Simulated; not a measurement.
# O2Os3Lu, a composed functional: a self-consistent calculation at fixed positions

Program: an electronic-structure code (development build), plane waves with its own PAW datasets. The cell is a known structure type with other elements put in, then strained and with its atoms displaced. It was generated, and needn't be a real material.

## Input

Lengths are in Å, energies in eV and positions fractional. Keys for the starting density, mixing and convergence are left out.

```yaml
crystal:
  lattice:
    - [5.744665, 0.098556, -0.066567]
    - [-2.786981, 4.762053, 0.108082]
    - [-0.03739, 0.048513, 3.201899]
  atoms:
    - { symbol: O, position: [0.364845, 0.645069, 0.030516] }
    - { symbol: O, position: [0.694139, 0.364549, 0.983322] }
    - { symbol: Os, position: [0.533251, 0.054819, 0.534046] }
    - { symbol: Os, position: [0.538252, 0.495967, 0.557257] }
    - { symbol: Os, position: [0.032712, 0.478351, 0.447744] }
    - { symbol: Lu, position: [0.024238, 0.995009, 0.999287] }
kpoints:
  mp_grid: { grid: [2, 2, 4], shift: [0, 0, 0] }
magnetization:
  spin_polarized: false
scf:
  occupations: { method: fermi_dirac, width: 0.0211 }
hamiltonian:
  pseudopotentials: { kind: paw }
  xc: { preset: r2scan0, exx: 0.109 }
basis:
  ecutwfc: 500
```

## Result

The hybrid ran on the mesh above. Its free energy and density were then corrected to a 4×4×6 mesh, by adding the change that an r2SCAN run showed between the two meshes.

- Free energy: -50056.8522 eV per cell, -8342.8087 eV per atom (its zero depends on the PAW datasets)
- Valence electrons: 85
- k-points at the start of the run: 12
- Spin: not polarised

Electrons near each atom are the smooth valence density's integral over a sphere (radii in Å: O 0.95, Os 1.40, Lu 1.40). The spheres may overlap, only waves up to 11 Å⁻¹ are summed, and the values aren't ionic charges.

| Atom | Electrons |
|---|---|
| O 1 | 5.60 |
| O 2 | 5.77 |
| Os 3 | 14.85 |
| Os 4 | 15.11 |
| Os 5 | 14.73 |
| Lu 6 | 22.80 |

Long-wave Fourier components of the smooth valence density, as its integral over the cell times exp(-iG·r), in electrons:

| h k l | d, Å | Re | Im |
|---|---|---|---|
| 1 0 0 | 5.008 | 3.31 | 0.83 |
| 1 -1 0 | 4.854 | 4.99 | -4.08 |
| 0 1 0 | 4.807 | 1.18 | -5.45 |
| 0 0 1 | 3.200 | -1.16 | 2.06 |
| 2 -1 0 | 2.870 | 17.0 | -0.01 |
| 1 1 0 | 2.842 | 16.9 | -0.47 |
| 1 -2 0 | 2.757 | 15.4 | -9.67 |
| 1 -1 -1 | 2.717 | 17.9 | -5.56 |
| 0 1 1 | 2.703 | 19.9 | 6.29 |
| 1 0 -1 | 2.702 | 21.9 | 3.03 |
| 1 0 1 | 2.691 | 16.8 | -10.1 |
| 1 -1 1 | 2.628 | 23.2 | 1.50 |
| 0 1 -1 | 2.626 | 17.0 | 2.93 |
| 2 0 0 | 2.504 | 30.9 | -12.5 |

This state isn't known to be the ground state.
